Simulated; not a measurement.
# CsZn4P3, RPBE: a self-consistent calculation at fixed positions

Program: an electronic-structure code (development build), plane waves with its own PAW datasets. The cell is a known structure type with other elements put in, then strained and with its atoms displaced. It was generated, and needn't be a real material.

## Input

Lengths are in Å, energies in eV and positions fractional. Keys for the starting density, mixing and convergence are left out.

```yaml
crystal:
  lattice:
    - [4.164121, 0.074154, -0.035175]
    - [0.074154, 4.179667, 0.045947]
    - [-0.08725, 0.113971, 10.179242]
  atoms:
    - { symbol: Cs, position: [0.003616, 0.999134, 0.49965] }
    - { symbol: Zn, position: [0.01597, 0.513967, 0.148872] }
    - { symbol: Zn, position: [0.516692, 0.006112, 0.164176] }
    - { symbol: Zn, position: [0.991472, 0.507151, 0.844939] }
    - { symbol: Zn, position: [0.503814, 0.99323, 0.847343] }
    - { symbol: P, position: [0.528205, 0.485374, 0.288906] }
    - { symbol: P, position: [0.488419, 0.494788, 0.718664] }
    - { symbol: P, position: [0.014115, 0.983993, 0.000611] }
kpoints:
  mp_grid: { grid: [4, 4, 2], shift: [0.5, 0.0, 0.0] }
magnetization:
  spin_polarized: false
scf:
  occupations: { method: methfessel_paxton, width: 0.2644 }
  lower_state_search: "off"
hamiltonian:
  pseudopotentials: { kind: paw }
  xc: rpbe
basis:
  ecutwfc: 420
```

## Result

- Free energy: -21257.3531 eV per cell, -2657.1691 eV per atom (its zero depends on the PAW datasets)
- Energy extrapolated to zero smearing: -21257.3551 eV per cell
- Valence electrons: 72
- k-points at the start of the run: 16
- Spin: not polarised

Electrons near each atom are the smooth valence density's integral over a sphere (radii in Å: Cs 1.40, Zn 1.40, P 1.39). The spheres may overlap, only waves up to 11 Å⁻¹ are summed, and the values aren't ionic charges.

| Atom | Electrons |
|---|---|
| Cs 1 | 6.71 |
| Zn 2 | 11.24 |
| Zn 3 | 11.23 |
| Zn 4 | 11.26 |
| Zn 5 | 11.26 |
| P 6 | 4.52 |
| P 7 | 4.54 |
| P 8 | 4.62 |

Long-wave Fourier components of the smooth valence density, as its integral over the cell times exp(-iG·r), in electrons:

| h k l | d, Å | Re | Im |
|---|---|---|---|
| 0 0 1 | 10.176 | 20.4 | -0.18 |
| 0 0 2 | 5.088 | -12.4 | 0.66 |
| 0 1 0 | 4.177 | 1.73 | 1.28 |
| 1 0 0 | 4.162 | 1.75 | 0.74 |
| 0 1 1 | 3.895 | -1.60 | 0.47 |
| 1 0 -1 | 3.876 | -0.04 | -0.33 |
| 0 1 -1 | 3.834 | -0.60 | 1.78 |
| 1 0 1 | 3.828 | 0.29 | 0.60 |
| 0 0 3 | 3.392 | -33.4 | 0.67 |
| 0 1 2 | 3.265 | 8.03 | 0.69 |
| 1 0 -2 | 3.249 | 11.6 | 0.05 |
| 1 0 2 | 3.194 | 9.50 | -1.77 |
| 0 1 -2 | 3.193 | 8.04 | -0.41 |
| 1 1 0 | 3.002 | -24.9 | 2.57 |

This state isn't known to be the ground state.
